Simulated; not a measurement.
# Y3Sb3Tm3, r2SCAN +U: a self-consistent calculation at fixed positions

Program: an electronic-structure code (development build), plane waves with its own PAW datasets. The cell is a known structure type with other elements put in, then strained and with its atoms displaced. It was generated, and needn't be a real material.

## Input

Lengths are in Å, energies in eV and positions fractional. Keys for the starting density, mixing and convergence are left out.

```yaml
crystal:
  lattice:
    - [3.885871, 6.657218, 0.045338]
    - [-3.8852, 6.656831, 0.051523]
    - [-0.003761, 0.034009, 4.97329]
  atoms:
    - { symbol: "Y", position: [0.562535, 0.434398, 0.502016] }
    - { symbol: "Y", position: [0.440866, 0.991014, 0.488737] }
    - { symbol: "Y", position: [0.986309, 0.585539, 0.500469] }
    - { symbol: Sb, position: [0.334888, 0.336477, 0.998249] }
    - { symbol: Sb, position: [0.6735, 0.654496, 0.000989] }
    - { symbol: Sb, position: [0.992566, 0.002318, 0.485581] }
    - { symbol: Tm, position: [0.247307, 0.743541, 0.999241] }
    - { symbol: Tm, position: [0.752732, 0.996392, 0.011957] }
    - { symbol: Tm, position: [0.001051, 0.247806, 0.999515] }
kpoints:
  mp_grid: { grid: [3, 3, 4], shift: [0.5, 0.5, 0.5] }
magnetization:
  spin_polarized: false
scf:
  occupations: { method: fermi_dirac }
hamiltonian:
  pseudopotentials: { kind: paw }
  xc: r2scan
  hubbard: { projectors: atomic, sites: [{ species: Tm, l: f, u_eff: 2.73 }] }
basis:
  ecutwfc: 500
```

## Result

- Free energy: -69846.1922 eV per cell, -7760.6880 eV per atom (its zero depends on the PAW datasets)
- Energy extrapolated to zero smearing: -69845.8378 eV per cell
- Valence electrons: 147
- k-points at the start of the run: 18
- Spin: not polarised

Electrons near each atom are the smooth valence density's integral over a sphere (radii in Å: Y 1.40, Sb 1.40, Tm 1.40). The spheres may overlap, only waves up to 11 Å⁻¹ are summed, and the values aren't ionic charges.

| Atom | Electrons |
|---|---|
| Y 1 | 8.77 |
| Y 2 | 8.75 |
| Y 3 | 8.78 |
| Sb 4 | 13.30 |
| Sb 5 | 13.30 |
| Sb 6 | 13.24 |
| Tm 7 | 20.98 |
| Tm 8 | 20.99 |
| Tm 9 | 20.97 |

Eigenvalues of the Hubbard occupation matrices (for one spin):

- Tm 7 4f: 0.41 0.99 0.99 0.99 1.00 1.00 1.00
- Tm 8 4f: 0.41 0.99 0.99 0.99 1.00 1.00 1.00
- Tm 9 4f: 0.41 0.99 0.99 0.99 1.00 1.00 1.00

Long-wave Fourier components of the smooth valence density, as its integral over the cell times exp(-iG·r), in electrons:

| h k l | d, Å | Re | Im |
|---|---|---|---|
| 1 0 0 | 6.712 | 14.2 | 1.82 |
| 0 1 0 | 6.711 | 12.2 | 1.43 |
| 1 1 0 | 6.657 | 14.3 | 1.99 |
| 0 0 1 | 4.973 | 46.8 | -2.84 |
| 0 1 1 | 4.012 | 0.38 | -3.95 |
| 1 1 1 | 4.011 | 3.48 | -0.09 |
| 1 0 1 | 4.007 | 4.56 | -1.77 |
| 1 0 -1 | 3.985 | 1.66 | -0.56 |
| 0 1 -1 | 3.979 | -0.01 | 2.02 |
| 1 1 -1 | 3.957 | 1.35 | 0.75 |
| 1 -1 0 | 3.885 | 8.13 | 25.0 |
| 2 1 0 | 3.854 | 7.73 | -25.7 |
| 1 2 0 | 3.853 | 3.59 | 24.7 |
| 2 0 0 | 3.356 | -3.20 | 2.10 |

This state isn't known to be the ground state.
